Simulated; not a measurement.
# Hg4Br4S4Cu4, r2SCAN +U: a self-consistent calculation at fixed positions

Program: an electronic-structure code (development build), plane waves with its own PAW datasets. The cell matches entry 1535021 of the Crystallography Open Database, at 1.036 times its volume per atom.

## Input

Lengths are in Å, energies in eV and positions fractional. Keys for the starting density, mixing and convergence are left out.

```yaml
crystal:
  lattice:
    - [10.126226, 0.0, 0.0]
    - [0.0, 9.291378, 0.0]
    - [0.0, 0.0, 4.186482]
  atoms:
    - { symbol: Hg, position: [0.25, 0.22347, 0.5] }
    - { symbol: Hg, position: [0.75, 0.77653, 0.5] }
    - { symbol: Br, position: [0.25, 0.9779, 0.0] }
    - { symbol: Br, position: [0.75, 0.0221, 0.0] }
    - { symbol: Hg, position: [0.5, 0.5, 0.5] }
    - { symbol: Hg, position: [0.0, 0.5, 0.5] }
    - { symbol: S, position: [0.4852, 0.2428, 0.5] }
    - { symbol: S, position: [0.5148, 0.7572, 0.5] }
    - { symbol: S, position: [0.9852, 0.7572, 0.5] }
    - { symbol: S, position: [0.0148, 0.2428, 0.5] }
    - { symbol: Br, position: [0.25, 0.5371, 0.0] }
    - { symbol: Br, position: [0.75, 0.4629, 0.0] }
    - { symbol: Cu, position: [0.5758, 0.2064, 0.0] }
    - { symbol: Cu, position: [0.4242, 0.7936, 0.0] }
    - { symbol: Cu, position: [0.0758, 0.7936, 0.0] }
    - { symbol: Cu, position: [0.9242, 0.2064, 0.0] }
kpoints:
  mp_grid: { grid: [2, 2, 4], shift: [0.0, 0.5, 0.5] }
magnetization:
  spin_polarized: false
scf:
  occupations: { method: gaussian, width: 0.0343 }
  lower_state_search: "off"
hamiltonian:
  pseudopotentials: { kind: paw }
  xc: r2scan
  hubbard:
    projectors: all-electron-ortho-atomic
    sites: [{ species: Cu, l: d, u_eff: 1.32 }]
basis:
  ecutwfc: 500
```

## Result

- Free energy: -96636.5308 eV per cell, -6039.7832 eV per atom (its zero depends on the PAW datasets)
- Energy extrapolated to zero smearing: -96636.5308 eV per cell
- Valence electrons: 208
- k-points at the start of the run: 4
- Spin: not polarised

Electrons near each atom are the smooth valence density's integral over a sphere (radii in Å: Hg 1.40, Br 1.40, S 1.32, Cu 1.40). The spheres may overlap, only waves up to 11 Å⁻¹ are summed, and the values aren't ionic charges.

| Atom | Electrons |
|---|---|
| Hg 1 | 18.63 |
| Hg 2 | 18.63 |
| Br 3 | 6.15 |
| Br 4 | 6.15 |
| Hg 5 | 18.57 |
| Hg 6 | 18.57 |
| S 7 | 5.45 |
| S 8 | 5.45 |
| S 9 | 5.45 |
| S 10 | 5.45 |
| Br 11 | 6.04 |
| Br 12 | 6.04 |
| Cu 13 | 18.45 |
| Cu 14 | 18.45 |
| Cu 15 | 18.45 |
| Cu 16 | 18.45 |

Eigenvalues of the Hubbard occupation matrices (for one spin):

- Cu 13 3d: 0.98 0.99 0.99 0.99 1.00
- Cu 14 3d: 0.98 0.99 0.99 0.99 1.00
- Cu 15 3d: 0.98 0.99 0.99 0.99 1.00
- Cu 16 3d: 0.98 0.99 0.99 0.99 1.00

Long-wave Fourier components of the smooth valence density, as the integral over the cell of the density times exp(-iG·r), in electrons:

| h k l | d, Å | Re | Im |
|---|---|---|---|
| 0 1 0 | 9.291 | -10.4 | 0.00 |
| 1 1 0 | 6.846 | -1.36 | 0.00 |
| 1 -1 0 | 6.846 | 1.36 | 0.00 |
| 2 0 0 | 5.063 | 36.5 | 0.00 |
| 0 2 0 | 4.646 | -54.2 | 0.00 |
| 2 1 0 | 4.446 | -25.7 | 0.00 |
| 2 -1 0 | 4.446 | -25.7 | 0.00 |
| 1 2 0 | 4.223 | 3.91 | 0.00 |
| 1 -2 0 | 4.223 | -3.91 | 0.00 |
| 0 0 1 | 4.186 | 6.24 | 0.00 |
| 0 1 1 | 3.817 | 41.2 | 0.00 |
| 0 1 -1 | 3.817 | 41.2 | 0.00 |
| 1 1 1 | 3.572 | 59.4 | 0.00 |
| 1 1 -1 | 3.572 | 59.4 | 0.00 |

This state isn't known to be the ground state.
